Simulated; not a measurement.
# NiCr2Se4, PBE: a self-consistent calculation at fixed positions

Program: an electronic-structure code (development build), plane waves with its own PAW datasets. The cell is a known structure type with other elements put in, at an estimated volume. It was generated, and needn't be a real material.

## Input

Lengths are in Å, energies in eV and positions fractional. Keys for the starting density, mixing and convergence are left out.

```yaml
crystal:
  lattice:
    - [0.0, 3.553316, 0.0]
    - [6.171549, 0.0, 0.0]
    - [-2.979726, 1.776658, -5.786149]
  atoms:
    - { symbol: Ni, position: [0.5, 0.5, 0.0] }
    - { symbol: Cr, position: [0.242, 0.7673, 0.516] }
    - { symbol: Cr, position: [0.758, 0.2327, 0.484] }
    - { symbol: Se, position: [0.87, 0.478, 0.26] }
    - { symbol: Se, position: [0.13, 0.522, 0.74] }
    - { symbol: Se, position: [0.381, 0.942, 0.238] }
    - { symbol: Se, position: [0.619, 0.058, 0.762] }
kpoints:
  mp_grid: { grid: [5, 4, 3], shift: [0.5, 0.5, 0.5] }
magnetization:
  spin_polarized: false
scf:
  occupations: { method: fermi_dirac }
  lower_state_search: "off"
hamiltonian:
  pseudopotentials: { kind: paw }
  xc: pbe
basis:
  ecutwfc: 420
```

## Result

- Free energy: -34472.8316 eV per cell, -4924.6902 eV per atom (its zero depends on the PAW datasets)
- Energy extrapolated to zero smearing: -34472.6334 eV per cell
- Valence electrons: 110
- k-points at the start of the run: 30
- Spin: not polarised

Electrons near each atom are the smooth valence density's integral over a sphere (radii in Å: Ni 1.38, Cr 1.40, Se 1.40). The spheres may overlap, only waves up to 11 Å⁻¹ are summed, and the values aren't ionic charges.

| Atom | Electrons |
|---|---|
| Ni 1 | 17.70 |
| Cr 2 | 13.39 |
| Cr 3 | 13.39 |
| Se 4 | 15.13 |
| Se 5 | 15.13 |
| Se 6 | 15.10 |
| Se 7 | 15.10 |

Long-wave Fourier components of the smooth valence density, as its integral over the cell times exp(-iG·r), in electrons:

| h k l | d, Å | Re | Im |
|---|---|---|---|
| 0 0 1 | 5.786 | -7.66 | 0.00 |
| 0 1 0 | 5.487 | -15.2 | 0.00 |
| 0 1 -1 | 5.404 | -18.9 | 0.00 |
| 1 0 0 | 3.397 | -14.4 | 0.00 |
| 1 0 1 | 3.397 | -14.4 | 0.00 |
| 0 1 1 | 3.298 | -10.2 | 0.00 |
| 0 1 -2 | 3.244 | -16.1 | 0.00 |
| 0 2 -1 | 3.085 | 11.9 | 0.00 |
| 1 1 0 | 3.079 | 10.3 | 0.00 |
| 1 -1 1 | 3.079 | 10.3 | 0.00 |
| 0 0 2 | 2.893 | -10.8 | 0.00 |
| 0 2 0 | 2.743 | 30.8 | 0.00 |
| 1 1 1 | 2.729 | -39.0 | 0.00 |
| 1 -1 0 | 2.729 | -39.0 | 0.00 |

This state isn't known to be the ground state.
